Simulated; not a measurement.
# F6CrHgLi, r2SCAN: a self-consistent calculation at fixed positions

Program: an electronic-structure code (development build), plane waves with its own PAW datasets. The cell is a crystal's, with a point defect. It was generated, and needn't be a real material.

## Input

Lengths are in Å, energies in eV and positions fractional. Keys for the starting density, mixing and convergence are left out.

```yaml
crystal:
  lattice:
    - [5.327809, 0.07306, -0.040643]
    - [-2.600633, 4.582756, -0.024332]
    - [-0.079868, -3.127332, 5.022149]
  atoms:
    - { symbol: F, position: [0.253823, 0.884628, 0.781955] }
    - { symbol: F, position: [0.911238, 0.167344, 0.790586] }
    - { symbol: F, position: [0.618119, 0.55075, 0.792977] }
    - { symbol: F, position: [0.758651, 0.143869, 0.199962] }
    - { symbol: F, position: [0.08024, 0.840128, 0.219527] }
    - { symbol: F, position: [0.384098, 0.45926, 0.226207] }
    - { symbol: Cr, position: [0.977631, 0.993347, 0.962268] }
    - { symbol: Hg, position: [0.493439, 0.990332, 0.493655] }
    - { symbol: Li, position: [0.841965, 0.572475, 0.410753] }
kpoints:
  mp_grid: { grid: [4, 5, 4], shift: [0.0, 0.0, 0.0] }
magnetization:
  spin_polarized: false
scf:
  occupations: { method: fermi_dirac }
  lower_state_search: "off"
hamiltonian:
  pseudopotentials: { kind: paw }
  xc: r2scan
basis:
  ecutwfc: 500
```

## Result

- Free energy: -22275.7445 eV per cell, -2475.0827 eV per atom (its zero depends on the PAW datasets)
- Energy extrapolated to zero smearing: -22275.5573 eV per cell
- Valence electrons: 79
- k-points at the start of the run: 42
- Spin: not polarised

Electrons near each atom are the smooth valence density's integral over a sphere (radii in Å: F 0.96, Cr 1.40, Hg 1.40, Li 1.40). The spheres may overlap, only waves up to 11 Å⁻¹ are summed, and the values aren't ionic charges.

| Atom | Electrons |
|---|---|
| F 1 | 6.70 |
| F 2 | 6.75 |
| F 3 | 6.70 |
| F 4 | 6.73 |
| F 5 | 6.69 |
| F 6 | 6.70 |
| Cr 7 | 13.95 |
| Hg 8 | 18.36 |
| Li 9 | 3.04 |

Long-wave Fourier components of the smooth valence density, as its integral over the cell times exp(-iG·r), in electrons:

| h k l | d, Å | Re | Im |
|---|---|---|---|
| 0 0 1 | 4.991 | 1.84 | 0.69 |
| 0 1 -1 | 4.436 | -0.79 | -5.91 |
| 1 0 0 | 4.429 | -1.84 | 2.97 |
| 1 -1 0 | 4.367 | -2.42 | -0.91 |
| 1 0 -1 | 4.002 | 26.3 | 0.16 |
| 0 1 0 | 3.897 | 26.3 | 1.71 |
| 1 -1 1 | 3.889 | 25.3 | 5.75 |
| 0 1 -2 | 2.935 | 19.6 | -1.20 |
| 1 -1 -1 | 2.898 | 20.8 | 0.07 |
| 1 0 1 | 2.889 | 18.9 | 3.34 |
| 1 1 -1 | 2.697 | 6.72 | 0.86 |
| 2 -1 0 | 2.663 | 4.69 | 0.55 |
| 1 -2 1 | 2.634 | 6.85 | 0.13 |
| 1 0 -2 | 2.547 | -2.58 | -1.24 |

This state isn't known to be the ground state.
